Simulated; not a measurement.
# P6NaAu2Rh, a composed functional: a self-consistent calculation at fixed positions

Program: an electronic-structure code (development build), plane waves with its own PAW datasets. The cell is a known structure type with other elements put in, then strained and with its atoms displaced. It was generated, and needn't be a real material.

## Input

Lengths are in Å, energies in eV and positions fractional. Keys for the starting density, mixing and convergence are left out.

```yaml
crystal:
  lattice:
    - [0.077101, 4.291574, 4.457717]
    - [4.425985, 0.25027, 4.284548]
    - [4.701771, 4.394191, -0.025516]
  atoms:
    - { symbol: P, position: [0.752516, 0.262161, 0.230678] }
    - { symbol: P, position: [0.23057, 0.797393, 0.214976] }
    - { symbol: P, position: [0.225592, 0.766126, 0.757196] }
    - { symbol: P, position: [0.756297, 0.254013, 0.78553] }
    - { symbol: P, position: [0.211671, 0.23093, 0.756751] }
    - { symbol: P, position: [0.754268, 0.761923, 0.245683] }
    - { symbol: Na, position: [0.514197, 0.513524, 0.48794] }
    - { symbol: Au, position: [0.28808, 0.259964, 0.25751] }
    - { symbol: Au, position: [0.753009, 0.745731, 0.747929] }
    - { symbol: Rh, position: [0.999006, 0.995585, 0.991075] }
kpoints:
  mp_grid: { grid: [2, 3, 2], shift: [0, 0, 0] }
magnetization:
  spin_polarized: false
scf:
  occupations: { method: fermi_dirac }
hamiltonian:
  pseudopotentials: { kind: paw }
  xc:
    exchange: pbe
    correlation: pbe
    exx: { coeff: 0.449, omega: 0.276 }
basis:
  ecutwfc: 420
```

## Result

The hybrid ran on the mesh above. Its free energy and density were then corrected to a 4×4×4 mesh, by adding the change that a PBE run showed between the two meshes.

- Free energy: -38726.0748 eV per cell, -3872.6075 eV per atom (its zero depends on the PAW datasets)
- Valence electrons: 94
- k-points at the start of the run: 8
- Spin: not polarised

Electrons near each atom are the smooth valence density's integral over a sphere (radii in Å: P 1.39, Na 1.40, Au 1.40, Rh 1.40). The spheres may overlap, only waves up to 11 Å⁻¹ are summed, and the values aren't ionic charges.

| Atom | Electrons |
|---|---|
| P 1 | 4.37 |
| P 2 | 5.07 |
| P 3 | 4.60 |
| P 4 | 5.39 |
| P 5 | 5.03 |
| P 6 | 4.64 |
| Na 7 | 9.40 |
| Au 8 | 17.72 |
| Au 9 | 17.70 |
| Rh 10 | 18.68 |

Long-wave Fourier components of the smooth valence density, as its integral over the cell times exp(-iG·r), in electrons:

| h k l | d, Å | Re | Im |
|---|---|---|---|
| 0 0 1 | 5.190 | 7.72 | 0.24 |
| 1 1 1 | 5.165 | 14.7 | 1.16 |
| 1 0 0 | 5.036 | 4.87 | 1.41 |
| 0 1 0 | 4.777 | 6.33 | 0.96 |
| 0 1 1 | 4.510 | -2.89 | 1.52 |
| 1 1 0 | 4.378 | -2.18 | 1.87 |
| 1 0 1 | 4.206 | -2.11 | 5.92 |
| 1 0 -1 | 3.218 | 38.9 | -4.88 |
| 1 1 2 | 3.210 | 38.3 | -2.23 |
| 2 1 1 | 3.091 | 36.4 | -7.08 |
| 1 2 1 | 3.071 | 37.0 | -5.41 |
| 0 1 -1 | 2.978 | 37.5 | -1.40 |
| 1 -1 0 | 2.958 | 37.1 | -3.74 |
| 0 1 2 | 2.787 | 6.23 | 0.81 |

This state isn't known to be the ground state.
